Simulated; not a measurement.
# O4C4H2Li2, r2SCAN: a self-consistent calculation at fixed positions

Program: an electronic-structure code (development build), plane waves with its own PAW datasets. The cell is strained, with displaced atoms. It was generated, and needn't be a real material.

## Input

Lengths are in Å, energies in eV and positions fractional. Keys for the starting density, mixing and convergence are left out.

```yaml
crystal:
  lattice:
    - [3.325847, 0.023714, -0.014921]
    - [0.998099, 4.811174, 0.040609]
    - [0.418246, 1.715861, 7.242602]
  atoms:
    - { symbol: O, position: [0.902084, 0.817197, 0.719336] }
    - { symbol: O, position: [0.099406, 0.189256, 0.272585] }
    - { symbol: O, position: [0.598454, 0.263935, 0.645034] }
    - { symbol: O, position: [0.396313, 0.728118, 0.352897] }
    - { symbol: C, position: [0.797235, 0.066288, 0.75147] }
    - { symbol: C, position: [0.192994, 0.939364, 0.247865] }
    - { symbol: C, position: [0.914148, 0.108801, 0.933105] }
    - { symbol: C, position: [0.081715, 0.896947, 0.064571] }
    - { symbol: H, position: [0.860657, 0.319487, 0.950653] }
    - { symbol: H, position: [0.140115, 0.679296, 0.049645] }
    - { symbol: Li, position: [0.455124, 0.677381, 0.622002] }
    - { symbol: Li, position: [0.559066, 0.318938, 0.373504] }
kpoints:
  mp_grid: { grid: [6, 4, 3], shift: [0.5, 0.5, 0.5] }
magnetization:
  spin_polarized: false
scf:
  occupations: { method: fermi_dirac, width: 0.0828 }
  lower_state_search: "off"
hamiltonian:
  pseudopotentials: { kind: paw }
  xc: r2scan
basis:
  ecutwfc: 500
```

## Result

- Free energy: -3725.8234 eV per cell, -310.4853 eV per atom (its zero depends on the PAW datasets)
- Energy extrapolated to zero smearing: -3725.8234 eV per cell
- Valence electrons: 48
- k-points at the start of the run: 36
- Spin: not polarised

Electrons near each atom are the smooth valence density's integral over a sphere (radii in Å: O 0.95, C 1.06, H 0.66, Li 1.40). The spheres may overlap, only waves up to 11 Å⁻¹ are summed, and the values aren't ionic charges.

| Atom | Electrons |
|---|---|
| O 1 | 6.00 |
| O 2 | 6.02 |
| O 3 | 6.13 |
| O 4 | 6.06 |
| C 5 | 5.87 |
| C 6 | 5.76 |
| C 7 | 4.79 |
| C 8 | 4.76 |
| H 9 | 0.92 |
| H 10 | 0.89 |
| Li 11 | 3.44 |
| Li 12 | 3.47 |

Long-wave Fourier components of the smooth valence density, as its integral over the cell times exp(-iG·r), in electrons:

| h k l | d, Å | Re | Im |
|---|---|---|---|
| 0 0 1 | 7.228 | -4.19 | -0.09 |
| 0 1 0 | 4.665 | 10.7 | -0.30 |
| 0 1 1 | 4.432 | 5.38 | 0.10 |
| 0 0 2 | 3.614 | -11.9 | -0.48 |
| 0 1 -1 | 3.551 | 4.92 | -0.57 |
| 0 1 2 | 3.259 | -4.55 | -0.20 |
| 1 0 0 | 3.252 | 3.19 | 0.11 |
| 1 0 1 | 2.968 | -3.38 | -0.29 |
| 1 1 0 | 2.966 | 14.7 | 0.24 |
| 1 0 -1 | 2.963 | 23.9 | 0.01 |
| 1 1 1 | 2.905 | -14.6 | -0.46 |
| 1 1 -1 | 2.606 | 12.3 | -0.23 |
| 0 1 -2 | 2.574 | -4.25 | 0.59 |
| 1 1 2 | 2.488 | 7.43 | 0.31 |

This state isn't known to be the ground state.
